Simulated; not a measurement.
# ErZn12, RPBE: a self-consistent calculation at fixed positions

Program: an electronic-structure code (development build), plane waves with its own PAW datasets. The cell matches entry 1524775 of the Crystallography Open Database, at 1.016 times its volume per atom.

## Input

Lengths are in Å, energies in eV and positions fractional. Keys for the starting density, mixing and convergence are left out.

```yaml
crystal:
  lattice:
    - [0.0, 0.0, 5.222164]
    - [4.448188, -4.448188, 2.611082]
    - [4.448188, 4.448188, -2.611082]
  atoms:
    - { symbol: Er, position: [0.0, 0.0, 0.0] }
    - { symbol: Zn, position: [0.5, 0.0, 0.5] }
    - { symbol: Zn, position: [0.5, 0.5, 0.0] }
    - { symbol: Zn, position: [0.0, 0.0, 0.5] }
    - { symbol: Zn, position: [0.0, 0.5, 0.0] }
    - { symbol: Zn, position: [0.5, 0.777, 0.777] }
    - { symbol: Zn, position: [0.277, 0.223, 0.777] }
    - { symbol: Zn, position: [0.5, 0.223, 0.223] }
    - { symbol: Zn, position: [0.723, 0.777, 0.223] }
    - { symbol: Zn, position: [0.0, 0.361, 0.361] }
    - { symbol: Zn, position: [0.361, 0.639, 0.361] }
    - { symbol: Zn, position: [0.0, 0.639, 0.639] }
    - { symbol: Zn, position: [0.639, 0.361, 0.639] }
kpoints:
  mp_grid: { grid: [4, 3, 3], shift: [0.0, 0.0, 0.0] }
magnetization:
  spin_polarized: false
scf:
  occupations: { method: fermi_dirac, width: 0.0243 }
  lower_state_search: "off"
hamiltonian:
  pseudopotentials: { kind: paw }
  xc: rpbe
basis:
  ecutwfc: 420
```

## Result

- Free energy: -51992.3809 eV per cell, -3999.4139 eV per atom (its zero depends on the PAW datasets)
- Energy extrapolated to zero smearing: -51992.3430 eV per cell
- Valence electrons: 166
- k-points at the start of the run: 14
- Spin: not polarised

Electrons near each atom are the smooth valence density's integral over a sphere (radii in Å: Er 1.40, Zn 1.40). The spheres may overlap, only waves up to 11 Å⁻¹ are summed, and the values aren't ionic charges.

| Atom | Electrons |
|---|---|
| Er 1 | 19.92 |
| Zn 2 | 11.43 |
| Zn 3 | 11.43 |
| Zn 4 | 11.43 |
| Zn 5 | 11.43 |
| Zn 6 | 11.36 |
| Zn 7 | 11.36 |
| Zn 8 | 11.36 |
| Zn 9 | 11.36 |
| Zn 10 | 11.26 |
| Zn 11 | 11.26 |
| Zn 12 | 11.26 |
| Zn 13 | 11.26 |

Long-wave Fourier components of the smooth valence density, as its integral over the cell times exp(-iG·r), in electrons:

| h k l | d, Å | Re | Im |
|---|---|---|---|
| 0 0 1 | 6.291 | -1.04 | 0.00 |
| 0 1 0 | 6.291 | -1.04 | 0.00 |
| 1 0 0 | 4.504 | 1.53 | 0.00 |
| 1 0 -1 | 4.504 | 1.53 | 0.00 |
| 1 1 0 | 4.504 | 1.53 | 0.00 |
| 1 1 -1 | 4.504 | 1.53 | 0.00 |
| 0 1 1 | 4.448 | -4.63 | 0.00 |
| 0 1 -1 | 4.448 | -4.63 | 0.00 |
| 1 0 1 | 3.165 | 14.3 | 0.00 |
| 1 0 -2 | 3.165 | 14.3 | 0.00 |
| 1 1 1 | 3.165 | 14.3 | 0.00 |
| 1 1 -2 | 3.165 | 14.3 | 0.00 |
| 1 2 0 | 3.165 | 14.3 | 0.00 |
| 1 2 -1 | 3.165 | 14.3 | 0.00 |

This state isn't known to be the ground state.
